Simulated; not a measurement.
# KF6BiPd2, a composed functional: a self-consistent calculation at fixed positions

Program: an electronic-structure code (development build), plane waves with its own PAW datasets. The cell is a known structure type with other elements put in, then strained and with its atoms displaced. It was generated, and needn't be a real material.

## Input

Lengths are in Å, energies in eV and positions fractional. Keys for the starting density, mixing and convergence are left out.

```yaml
crystal:
  lattice:
    - [0.107389, 4.253838, 4.156102]
    - [4.419713, -0.037674, 4.301165]
    - [4.30782, 4.287009, 0.074218]
  atoms:
    - { symbol: K, position: [0.492431, 0.500929, 0.509378] }
    - { symbol: F, position: [0.773716, 0.229806, 0.23619] }
    - { symbol: F, position: [0.231092, 0.767694, 0.223232] }
    - { symbol: F, position: [0.229716, 0.769196, 0.779081] }
    - { symbol: F, position: [0.772513, 0.220561, 0.765043] }
    - { symbol: F, position: [0.237748, 0.23098, 0.770656] }
    - { symbol: F, position: [0.760889, 0.780647, 0.240342] }
    - { symbol: Bi, position: [0.009809, 0.007053, 0.994272] }
    - { symbol: Pd, position: [0.256333, 0.258807, 0.247048] }
    - { symbol: Pd, position: [0.763433, 0.756516, 0.74501] }
kpoints:
  mp_grid: { grid: [4, 4, 4], shift: [0.5, 0.0, 0.0] }
magnetization:
  spin_polarized: false
scf:
  occupations: { method: gaussian, width: 0.0713 }
  lower_state_search: "off"
hamiltonian:
  pseudopotentials: { kind: paw }
  xc:
    exchange: { pbe: { weight: 1.0, kappa: 1.119, mu: 0.2331 } }
    correlation: pbesol
basis:
  ecutwfc: 420
```

## Result

- Free energy: -32854.3626 eV per cell, -3285.4363 eV per atom (its zero depends on the PAW datasets)
- Energy extrapolated to zero smearing: -32854.3414 eV per cell
- Valence electrons: 102
- k-points at the start of the run: 32
- Spin: not polarised

Electrons near each atom are the smooth valence density's integral over a sphere (radii in Å: K 1.40, F 0.96, Bi 1.40, Pd 1.40). The spheres may overlap, only waves up to 11 Å⁻¹ are summed, and the values aren't ionic charges.

| Atom | Electrons |
|---|---|
| K 1 | 8.12 |
| F 2 | 6.73 |
| F 3 | 6.77 |
| F 4 | 6.76 |
| F 5 | 6.74 |
| F 6 | 6.80 |
| F 7 | 6.75 |
| Bi 8 | 13.70 |
| Pd 9 | 16.91 |
| Pd 10 | 16.91 |

Long-wave Fourier components of the smooth valence density, as its integral over the cell times exp(-iG·r), in electrons:

| h k l | d, Å | Re | Im |
|---|---|---|---|
| 0 1 0 | 5.036 | 9.45 | -0.44 |
| 1 1 1 | 4.976 | 8.57 | -0.72 |
| 0 0 1 | 4.861 | 8.51 | 0.72 |
| 1 0 0 | 4.810 | 9.06 | -1.04 |
| 0 1 1 | 4.306 | 0.84 | 0.73 |
| 1 0 1 | 4.289 | 0.93 | -0.68 |
| 1 1 0 | 4.187 | 0.93 | 2.95 |
| 1 2 1 | 3.082 | 26.6 | -1.45 |
| 1 -1 0 | 3.039 | 26.5 | 0.93 |
| 1 1 2 | 3.038 | 26.4 | -3.16 |
| 0 1 -1 | 3.021 | 26.3 | -1.50 |
| 2 1 1 | 2.971 | 25.5 | -4.87 |
| 1 0 -1 | 2.927 | 25.3 | -3.53 |
| 0 2 1 | 2.631 | 2.76 | 0.04 |

This state isn't known to be the ground state.
